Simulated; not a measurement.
# Cs4C4N4S4, a composed functional: a self-consistent calculation at fixed positions

Program: an electronic-structure code (development build), plane waves with its own PAW datasets. The cell is strained, with displaced atoms. It was generated, and needn't be a real material.

## Input

Lengths are in Å, energies in eV and positions fractional. Keys for the starting density, mixing and convergence are left out.

```yaml
crystal:
  lattice:
    - [7.848259, 0.078834, 0.100097]
    - [0.062569, 6.350093, 0.173705]
    - [0.104538, 0.22857, 8.080791]
  atoms:
    - { symbol: Cs, position: [0.177834, 0.247365, 0.102399] }
    - { symbol: Cs, position: [0.3289, 0.749067, 0.605649] }
    - { symbol: Cs, position: [0.672063, 0.248928, 0.392624] }
    - { symbol: Cs, position: [0.826494, 0.743468, 0.891499] }
    - { symbol: C, position: [0.168397, 0.25063, 0.552915] }
    - { symbol: C, position: [0.330138, 0.748664, 0.057511] }
    - { symbol: C, position: [0.671137, 0.262216, 0.940911] }
    - { symbol: C, position: [0.833472, 0.746219, 0.437168] }
    - { symbol: "N", position: [0.285013, 0.260971, 0.471512] }
    - { symbol: "N", position: [0.224589, 0.74559, 0.968664] }
    - { symbol: "N", position: [0.778999, 0.243966, 0.035428] }
    - { symbol: "N", position: [0.721991, 0.756454, 0.535238] }
    - { symbol: S, position: [0.015476, 0.256766, 0.684416] }
    - { symbol: S, position: [0.478928, 0.75602, 0.185798] }
    - { symbol: S, position: [0.519213, 0.24084, 0.810829] }
    - { symbol: S, position: [0.979756, 0.758138, 0.305812] }
kpoints:
  mp_grid: { grid: [3, 3, 3], shift: [0.5, 0.0, 0.0] }
magnetization:
  spin_polarized: false
scf:
  occupations: { method: fermi_dirac }
  lower_state_search: "off"
hamiltonian:
  pseudopotentials: { kind: paw }
  xc: { exchange: { pbe: 0.68, rpbe: 0.32 }, correlation: lyp }
basis:
  ecutwfc: 420
```

## Result

- Free energy: -28847.1186 eV per cell, -1802.9449 eV per atom (its zero depends on the PAW datasets)
- Energy extrapolated to zero smearing: -28847.1186 eV per cell
- Valence electrons: 96
- k-points at the start of the run: 14
- Spin: not polarised

Electrons near each atom are the smooth valence density's integral over a sphere (radii in Å: Cs 1.40, C 1.06, N 1.02, S 1.32). The spheres may overlap, only waves up to 11 Å⁻¹ are summed, and the values aren't ionic charges.

| Atom | Electrons |
|---|---|
| Cs 1 | 6.69 |
| Cs 2 | 6.69 |
| Cs 3 | 6.69 |
| Cs 4 | 6.69 |
| C 5 | 5.21 |
| C 6 | 5.22 |
| C 7 | 4.97 |
| C 8 | 5.06 |
| N 9 | 5.48 |
| N 10 | 5.49 |
| N 11 | 5.36 |
| N 12 | 5.34 |
| S 13 | 5.78 |
| S 14 | 5.78 |
| S 15 | 5.70 |
| S 16 | 5.86 |

Long-wave Fourier components of the smooth valence density, as its integral over the cell times exp(-iG·r), in electrons:

| h k l | d, Å | Re | Im |
|---|---|---|---|
| 0 0 1 | 8.070 | 0.14 | -0.01 |
| 1 0 0 | 7.845 | -0.47 | 0.07 |
| 0 1 0 | 6.342 | -0.11 | 0.03 |
| 1 0 1 | 5.696 | -0.87 | -0.29 |
| 1 0 -1 | 5.556 | -0.68 | -0.13 |
| 0 1 1 | 5.126 | 3.33 | -0.25 |
| 1 1 0 | 4.978 | -0.22 | 0.56 |
| 1 -1 0 | 4.887 | -0.41 | 0.19 |
| 0 1 -1 | 4.858 | -3.17 | 0.91 |
| 1 1 1 | 4.353 | 12.7 | -1.27 |
| 1 -1 -1 | 4.231 | -12.4 | -0.22 |
| 1 -1 1 | 4.131 | -12.7 | -0.73 |
| 1 1 -1 | 4.129 | 12.1 | 0.02 |
| 0 0 2 | 4.035 | 17.0 | -0.57 |

This state isn't known to be the ground state.
